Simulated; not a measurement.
# Cu2Ca2S2Se2, r2SCAN +U: a self-consistent calculation at fixed positions

Program: an electronic-structure code (development build), plane waves with its own PAW datasets. The cell is a known structure type with other elements put in, at an estimated volume. It was generated, and needn't be a real material.

## Input

Lengths are in Å, energies in eV and positions fractional. Keys for the starting density, mixing and convergence are left out.

```yaml
crystal:
  lattice:
    - [2.02043446, 3.49949421, 0.0]
    - [-2.02043446, 3.49949421, 0.0]
    - [0.0, 0.0, 12.22309049]
  atoms:
    - { symbol: Cu, position: [0.0, 0.0, 0.44016], spin: 1.0 }
    - { symbol: Cu, position: [0.0, 0.0, 0.94016], spin: 1.0 }
    - { symbol: Ca, position: [0.33333, 0.33334, 0.70707] }
    - { symbol: Ca, position: [0.66667, 0.66666, 0.20707] }
    - { symbol: S, position: [0.66667, 0.66666, 0.52821] }
    - { symbol: S, position: [0.33333, 0.33334, 0.02821] }
    - { symbol: Se, position: [0.0, 0.0, 0.2756] }
    - { symbol: Se, position: [0.0, 0.0, 0.7756] }
kpoints:
  mp_grid: { grid: [5, 5, 2], shift: [0.0, 0.0, 0.5] }
magnetization:
  spin_polarized: true
scf:
  occupations: { method: methfessel_paxton, width: 0.0152 }
hamiltonian:
  pseudopotentials: { kind: paw }
  xc: r2scan
  hubbard:
    projectors: all-electron-ortho-atomic
    sites: [{ species: Cu, l: d, u_eff: 2.12 }]
basis:
  ecutwfc: 500
```

## Result

- Free energy: -29677.2110 eV per cell, -3709.6514 eV per atom (its zero depends on the PAW datasets)
- Energy extrapolated to zero smearing: -29677.2110 eV per cell
- Valence electrons: 102
- k-points at the start of the run: 25 (the crystal's symmetry wasn't imposed)
- Spin: collinear
- Total spin moment of the cell: about 0.0 μB

Electrons near each atom are the smooth valence density's integral over a sphere (radii in Å: Cu 1.40, Ca 1.40, S 1.32, Se 1.40). The spheres may overlap, only waves up to 11 Å⁻¹ are summed, and the values aren't ionic charges. The spin moments are the program's own, from other spheres that don't overlap.

| Atom | Electrons | Spin moment, μB |
|---|---|---|
| Cu 1 | 18.74 | -0.22 |
| Cu 2 | 18.74 | 0.22 |
| Ca 3 | 8.78 | 0.01 |
| Ca 4 | 8.78 | -0.01 |
| S 5 | 5.18 | -0.31 |
| S 6 | 5.18 | 0.31 |
| Se 7 | 15.73 | -0.04 |
| Se 8 | 15.73 | 0.04 |

Long-wave Fourier components of the smooth valence density, as its integral over the cell times exp(-iG·r), in electrons:

| h k l | d, Å | Re | Im |
|---|---|---|---|
| 0 0 2 | 6.112 | -6.75 | 21.3 |
| 1 0 0 | 3.499 | 45.3 | 0.00 |
| 0 1 0 | 3.499 | 45.3 | 0.00 |
| 1 1 0 | 3.499 | 45.3 | 0.00 |
| 0 1 1 | 3.364 | 9.24 | -2.48 |
| 0 1 -1 | 3.364 | -9.24 | -2.48 |
| 1 0 1 | 3.364 | 9.24 | -2.48 |
| 1 0 -1 | 3.364 | -9.24 | -2.49 |
| 1 1 1 | 3.364 | -9.24 | 2.48 |
| 1 1 -1 | 3.364 | 9.24 | 2.49 |
| 0 0 4 | 3.056 | 29.2 | 22.6 |
| 0 1 2 | 3.037 | 2.68 | 30.8 |
| 0 1 -2 | 3.037 | 2.68 | -30.8 |
| 1 0 2 | 3.037 | 2.67 | 30.8 |

This state isn't known to be the ground state.
